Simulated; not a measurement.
# Fe2TiGa, PBE +U: a self-consistent calculation at fixed positions

Program: an electronic-structure code (development build), plane waves with its own PAW datasets. The cell is a crystal's, with a point defect. It was generated, and needn't be a real material.

## Input

Lengths are in Å, energies in eV and positions fractional. Keys for the starting density, mixing and convergence are left out.

```yaml
crystal:
  lattice:
    - [0.026234, 2.983853, 2.864497]
    - [2.931123, 0.010814, 2.879917]
    - [2.9277, 2.99585, 0.014237]
  atoms:
    - { symbol: Fe, position: [0.000678, 0.000637, 0.999206] }
    - { symbol: Ti, position: [0.503358, 0.526779, 0.505982] }
    - { symbol: Ga, position: [0.24768, 0.239673, 0.232256] }
    - { symbol: Fe, position: [0.777168, 0.7839, 0.725364] }
kpoints:
  mp_grid: { grid: [5, 5, 5], shift: [0.0, 0.5, 0.5] }
magnetization:
  spin_polarized: true
  magnetic_field: -63.08
scf:
  occupations: { method: fermi_dirac }
hamiltonian:
  pseudopotentials: { kind: paw }
  xc: pbe
  hubbard:
    projectors: all-electron-ortho-atomic
    sites:
      - { species: Fe, l: d, u_eff: 4.01 }
      - { species: Ti, l: d, u_eff: 2.1 }
basis:
  ecutwfc: 420
```

## Result

- Free energy: -15236.5192 eV per cell, -3809.1298 eV per atom (its zero depends on the PAW datasets)
- Energy extrapolated to zero smearing: -15236.4831 eV per cell
- Valence electrons: 57
- k-points at the start of the run: 63
- Spin: collinear
- Total spin moment of the cell: about -4.4 μB

Electrons near each atom are the smooth valence density's integral over a sphere (radii in Å: Fe 1.40, Ti 1.40, Ga 1.40). The spheres may overlap, only waves up to 11 Å⁻¹ are summed, and the values aren't ionic charges. The spin moments are the program's own, from other spheres that don't overlap.

| Atom | Electrons | Spin moment, μB |
|---|---|---|
| Fe 1 | 15.93 | -2.85 |
| Ti 2 | 11.34 | 0.61 |
| Ga 3 | 12.73 | 0.05 |
| Fe 4 | 16.07 | -2.34 |

Long-wave Fourier components of the smooth valence density, as the integral over the cell of the density times exp(-iG·r), in electrons:

| h k l | d, Å | Re | Im |
|---|---|---|---|
| 1 1 1 | 3.392 | -0.26 | -0.61 |
| 0 1 0 | 3.376 | 7.53 | 3.60 |
| 0 0 1 | 3.370 | 3.37 | 2.82 |
| 1 0 0 | 3.352 | 6.40 | 2.48 |
| 1 0 1 | 2.984 | -1.81 | -1.39 |
| 0 1 1 | 2.916 | -1.90 | -2.39 |
| 1 1 0 | 2.865 | -1.19 | 2.09 |
| 1 1 2 | 2.094 | 29.3 | 0.17 |
| 1 -1 0 | 2.078 | 29.4 | 0.74 |
| 0 1 -1 | 2.067 | 28.8 | -4.19 |
| 2 1 1 | 2.066 | 28.4 | -3.23 |
| 1 2 1 | 2.054 | 27.8 | -3.89 |
| 1 0 -1 | 2.033 | 28.4 | -3.42 |
| 2 1 2 | 1.794 | 7.30 | 2.42 |

This state isn't known to be the ground state.
